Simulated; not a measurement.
# LaAg2, a composed functional: a self-consistent calculation at fixed positions

Program: an electronic-structure code (development build), plane waves with its own PAW datasets. The cell is a known structure type with other elements put in, at an estimated volume. It was generated, and needn't be a real material.

## Input

Lengths are in Å, energies in eV and positions fractional. Keys for the starting density, mixing and convergence are left out.

```yaml
crystal:
  lattice:
    - [2.28675, 3.960767, 0.0]
    - [-2.28675, 3.960767, 0.0]
    - [0.0, 0.0, 4.019838]
  atoms:
    - { symbol: La, position: [0.0, 0.0, 0.0] }
    - { symbol: Ag, position: [0.3333, 0.3334, 0.5] }
    - { symbol: Ag, position: [0.6666, 0.6667, 0.5] }
kpoints:
  mp_grid: { grid: [3, 3, 3], shift: [0, 0, 0] }
magnetization:
  spin_polarized: false
scf:
  occupations: { method: fermi_dirac, width: 0.0235 }
hamiltonian:
  pseudopotentials: { kind: paw }
  xc: { exchange: pbesol, correlation: pbesol, exx: { coeff: 0.416 } }
basis:
  ecutwfc: 420
```

## Result

The hybrid ran on the mesh above. Its free energy and density were then corrected to a 5×5×5 mesh, by adding the change that a PBEsol run showed between the two meshes.

- Free energy: -21326.5086 eV per cell, -7108.8362 eV per atom (its zero depends on the PAW datasets)
- Valence electrons: 49
- k-points at the start of the run: 8
- Spin: not polarised

Electrons near each atom are the smooth valence density's integral over a sphere (radii in Å: La 1.40, Ag 1.40). The spheres may overlap, only waves up to 11 Å⁻¹ are summed, and the values aren't ionic charges.

| Atom | Electrons |
|---|---|
| La 1 | 8.07 |
| Ag 2 | 18.28 |
| Ag 3 | 18.28 |

Long-wave Fourier components of the smooth valence density, as its integral over the cell times exp(-iG·r), in electrons:

| h k l | d, Å | Re | Im |
|---|---|---|---|
| 0 0 1 | 4.020 | -24.3 | 0.00 |
| 0 1 0 | 3.961 | -9.12 | 0.00 |
| 1 0 0 | 3.961 | -9.12 | 0.00 |
| 1 1 0 | 3.961 | -9.11 | 0.00 |
| 0 1 1 | 2.821 | 15.6 | 0.00 |
| 0 1 -1 | 2.821 | 15.6 | 0.00 |
| 1 0 1 | 2.821 | 15.6 | 0.00 |
| 1 0 -1 | 2.821 | 15.6 | 0.00 |
| 1 1 1 | 2.821 | 15.6 | 0.00 |
| 1 1 -1 | 2.821 | 15.6 | 0.00 |
| 1 -1 0 | 2.287 | 21.9 | 0.01 |
| 1 2 0 | 2.287 | 21.8 | -0.01 |
| 2 1 0 | 2.287 | 21.8 | 0.01 |
| 0 0 2 | 2.010 | 18.1 | 0.00 |

This state isn't known to be the ground state.
